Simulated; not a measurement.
# In2Tl2S4, BLYP: a self-consistent calculation at fixed positions

Program: an electronic-structure code (development build), plane waves with its own PAW datasets. The cell is a known structure type with other elements put in, then strained and with its atoms displaced. It was generated, and needn't be a real material.

## Input

Lengths are in Å, energies in eV and positions fractional. Keys for the starting density, mixing and convergence are left out.

```yaml
crystal:
  lattice:
    - [-3.738434, 3.800518, 3.200476]
    - [3.769101, -3.821084, 3.260896]
    - [3.789597, 3.872247, -3.224729]
  atoms:
    - { symbol: In, position: [0.716523, 0.240193, 0.442026] }
    - { symbol: In, position: [0.269907, 0.791789, 0.514594] }
    - { symbol: Tl, position: [0.26641, 0.234172, 0.988749] }
    - { symbol: Tl, position: [0.770559, 0.776175, 0.035311] }
    - { symbol: S, position: [0.653367, 0.189686, 0.857409] }
    - { symbol: S, position: [0.142679, 0.332598, 0.499221] }
    - { symbol: S, position: [0.36139, 0.820813, 0.226121] }
    - { symbol: S, position: [0.767968, 0.619067, 0.48878] }
kpoints:
  mp_grid: { grid: [4, 4, 4], shift: [0.0, 0.5, 0.5] }
magnetization:
  spin_polarized: false
scf:
  occupations: { method: fermi_dirac }
  lower_state_search: "off"
hamiltonian:
  pseudopotentials: { kind: paw }
  xc: blyp
basis:
  ecutwfc: 420
```

## Result

- Free energy: -37798.2751 eV per cell, -4724.7844 eV per atom (its zero depends on the PAW datasets)
- Energy extrapolated to zero smearing: -37798.2750 eV per cell
- Valence electrons: 76
- k-points at the start of the run: 32
- Spin: not polarised

Electrons near each atom are the smooth valence density's integral over a sphere (radii in Å: In 1.40, Tl 1.40, S 1.32). The spheres may overlap, only waves up to 11 Å⁻¹ are summed, and the values aren't ionic charges.

| Atom | Electrons |
|---|---|
| In 1 | 12.02 |
| In 2 | 11.91 |
| Tl 3 | 11.23 |
| Tl 4 | 11.20 |
| S 5 | 5.38 |
| S 6 | 5.40 |
| S 7 | 5.83 |
| S 8 | 5.48 |

Long-wave Fourier components of the smooth valence density, as the integral over the cell of the density times exp(-iG·r), in electrons:

| h k l | d, Å | Re | Im |
|---|---|---|---|
| 0 0 1 | 5.421 | -5.76 | -5.63 |
| 1 -1 0 | 5.348 | -5.04 | -3.98 |
| 0 1 -1 | 4.958 | 0.44 | -1.13 |
| 0 1 0 | 4.934 | 3.94 | -1.47 |
| 1 0 0 | 4.926 | -5.26 | 1.06 |
| 1 0 -1 | 4.888 | -3.19 | 0.27 |
| 1 -1 1 | 3.836 | 28.8 | 1.77 |
| 1 -1 -1 | 3.779 | 26.2 | -1.39 |
| 1 1 -1 | 3.231 | -18.9 | 7.56 |
| 0 1 -2 | 3.038 | -14.0 | -1.36 |
| 1 0 1 | 3.034 | 1.03 | 1.61 |
| 1 -2 1 | 3.023 | 10.3 | -1.56 |
| 0 1 1 | 3.022 | 6.80 | -1.57 |
| 1 0 -2 | 3.007 | 7.53 | 1.92 |

This state isn't known to be the ground state.
